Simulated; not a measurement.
# O4Si4, a composed functional: a self-consistent calculation at fixed positions

Program: an electronic-structure code (development build), plane waves with its own PAW datasets. The cell is a known structure type with other elements put in, at an estimated volume. It was generated, and needn't be a real material.

## Input

Lengths are in Å, energies in eV and positions fractional. Keys for the starting density, mixing and convergence are left out.

```yaml
crystal:
  lattice:
    - [6.360935, 0.0, 0.0]
    - [0.0, 3.077949, 0.0]
    - [0.0, 0.0, 4.589798]
  atoms:
    - { symbol: O, position: [0.1791, 0.25, 0.3857] }
    - { symbol: O, position: [0.3209, 0.75, 0.8857] }
    - { symbol: O, position: [0.6791, 0.25, 0.1143] }
    - { symbol: O, position: [0.8209, 0.75, 0.6143] }
    - { symbol: Si, position: [0.5371, 0.25, 0.6269] }
    - { symbol: Si, position: [0.9629, 0.75, 0.1269] }
    - { symbol: Si, position: [0.0371, 0.25, 0.8731] }
    - { symbol: Si, position: [0.4629, 0.75, 0.3731] }
kpoints:
  mp_grid: { grid: [3, 6, 4], shift: [0.5, 0.0, 0.0] }
magnetization:
  spin_polarized: false
scf:
  occupations: { method: fermi_dirac }
  lower_state_search: "off"
hamiltonian:
  pseudopotentials: { kind: paw }
  xc: { exchange: r2scan, correlation: pbe }
basis:
  ecutwfc: 500
```

## Result

- Free energy: -4816.2718 eV per cell, -602.0340 eV per atom (its zero depends on the PAW datasets)
- Energy extrapolated to zero smearing: -4816.2527 eV per cell
- Valence electrons: 40
- k-points at the start of the run: 24
- Spin: not polarised

Electrons near each atom are the smooth valence density's integral over a sphere (radii in Å: O 0.95, Si 1.40). The spheres may overlap, only waves up to 11 Å⁻¹ are summed, and the values aren't ionic charges.

| Atom | Electrons |
|---|---|
| O 1 | 5.54 |
| O 2 | 5.54 |
| O 3 | 5.54 |
| O 4 | 5.54 |
| Si 5 | 3.75 |
| Si 6 | 3.75 |
| Si 7 | 3.75 |
| Si 8 | 3.75 |

Long-wave Fourier components of the smooth valence density, as its integral over the cell times exp(-iG·r), in electrons:

| h k l | d, Å | Re | Im |
|---|---|---|---|
| 1 0 1 | 3.722 | -1.58 | 0.00 |
| 1 0 -1 | 3.722 | -1.58 | 0.00 |
| 2 0 0 | 3.180 | -7.01 | 0.00 |
| 2 0 1 | 2.614 | -7.67 | 0.00 |
| 2 0 -1 | 2.614 | 7.67 | 0.00 |
| 0 1 1 | 2.556 | -9.37 | 0.00 |
| 0 1 -1 | 2.556 | 9.37 | 0.00 |
| 1 1 1 | 2.372 | 9.84 | 0.00 |
| 1 1 -1 | 2.372 | 9.84 | 0.00 |
| 1 -1 1 | 2.372 | -9.84 | 0.00 |
| 1 -1 -1 | 2.372 | -9.84 | 0.00 |
| 0 0 2 | 2.295 | 3.17 | 0.00 |
| 2 1 0 | 2.212 | -10.7 | 0.00 |
| 2 -1 0 | 2.212 | 10.7 | 0.00 |

This state isn't known to be the ground state.
